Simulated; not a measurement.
# Ba2Hg2Ge2Se8, PBE: a self-consistent calculation at fixed positions

Program: an electronic-structure code (development build), plane waves with its own PAW datasets. The cell is strained, with displaced atoms. It was generated, and needn't be a real material.

## Input

Lengths are in Å, energies in eV and positions fractional. Keys for the starting density, mixing and convergence are left out.

```yaml
crystal:
  lattice:
    - [-10.939591, -0.194377, 0.167496]
    - [-0.145012, -5.279309, 3.298969]
    - [0.045531, 5.187192, 3.146931]
  atoms:
    - { symbol: Ba, position: [0.006144, 0.006455, 0.009246] }
    - { symbol: Ba, position: [0.496361, 0.99791, 0.997104] }
    - { symbol: Hg, position: [0.74689, 0.613908, 0.280777] }
    - { symbol: Hg, position: [0.242818, 0.272061, 0.614617] }
    - { symbol: Ge, position: [0.75306, 0.278462, 0.707584] }
    - { symbol: Ge, position: [0.254913, 0.708775, 0.280175] }
    - { symbol: Se, position: [0.41874, 0.90813, 0.462142] }
    - { symbol: Se, position: [0.586361, 0.472287, 0.915418] }
    - { symbol: Se, position: [0.088265, 0.916953, 0.470404] }
    - { symbol: Se, position: [0.926083, 0.478182, 0.936051] }
    - { symbol: Se, position: [0.743812, 0.89796, 0.698721] }
    - { symbol: Se, position: [0.247864, 0.710415, 0.895769] }
    - { symbol: Se, position: [0.74606, 0.183229, 0.303925] }
    - { symbol: Se, position: [0.245005, 0.297365, 0.181317] }
kpoints:
  mp_grid: { grid: [2, 3, 4], shift: [0.5, 0.0, 0.5] }
magnetization:
  spin_polarized: false
scf:
  occupations: { method: fermi_dirac }
  lower_state_search: "off"
hamiltonian:
  pseudopotentials: { kind: paw }
  xc: pbe
basis:
  ecutwfc: 420
```

## Result

- Free energy: -91877.8075 eV per cell, -6562.7005 eV per atom (its zero depends on the PAW datasets)
- Energy extrapolated to zero smearing: -91877.8074 eV per cell
- Valence electrons: 216
- k-points at the start of the run: 12
- Spin: not polarised

Electrons near each atom are the smooth valence density's integral over a sphere (radii in Å: Ba 1.40, Hg 1.40, Ge 1.40, Se 1.40). The spheres may overlap, only waves up to 11 Å⁻¹ are summed, and the values aren't ionic charges.

| Atom | Electrons |
|---|---|
| Ba 1 | 7.42 |
| Ba 2 | 7.43 |
| Hg 3 | 18.73 |
| Hg 4 | 18.66 |
| Ge 5 | 13.43 |
| Ge 6 | 13.50 |
| Se 7 | 15.21 |
| Se 8 | 15.21 |
| Se 9 | 15.24 |
| Se 10 | 15.06 |
| Se 11 | 15.26 |
| Se 12 | 15.20 |
| Se 13 | 15.18 |
| Se 14 | 15.12 |

Long-wave Fourier components of the smooth valence density, as its integral over the cell times exp(-iG·r), in electrons:

| h k l | d, Å | Re | Im |
|---|---|---|---|
| 1 0 0 | 10.931 | 0.28 | -1.31 |
| 0 1 0 | 5.555 | -1.04 | -0.02 |
| 2 0 0 | 5.465 | -72.2 | -6.02 |
| 0 0 1 | 5.418 | -2.33 | -3.38 |
| 0 1 -1 | 5.229 | -48.3 | -1.30 |
| 1 1 0 | 5.044 | 8.57 | -13.2 |
| 1 0 1 | 4.867 | -7.43 | 7.70 |
| 1 -1 0 | 4.865 | -10.7 | -8.10 |
| 1 0 -1 | 4.841 | 10.4 | 7.80 |
| 1 1 -1 | 4.783 | 15.2 | 0.28 |
| 1 -1 1 | 4.654 | -16.4 | -1.05 |
| 2 1 0 | 3.986 | 14.7 | 13.0 |
| 2 0 1 | 3.861 | 24.4 | 12.8 |
| 2 1 -1 | 3.847 | -5.34 | 0.28 |

This state isn't known to be the ground state.
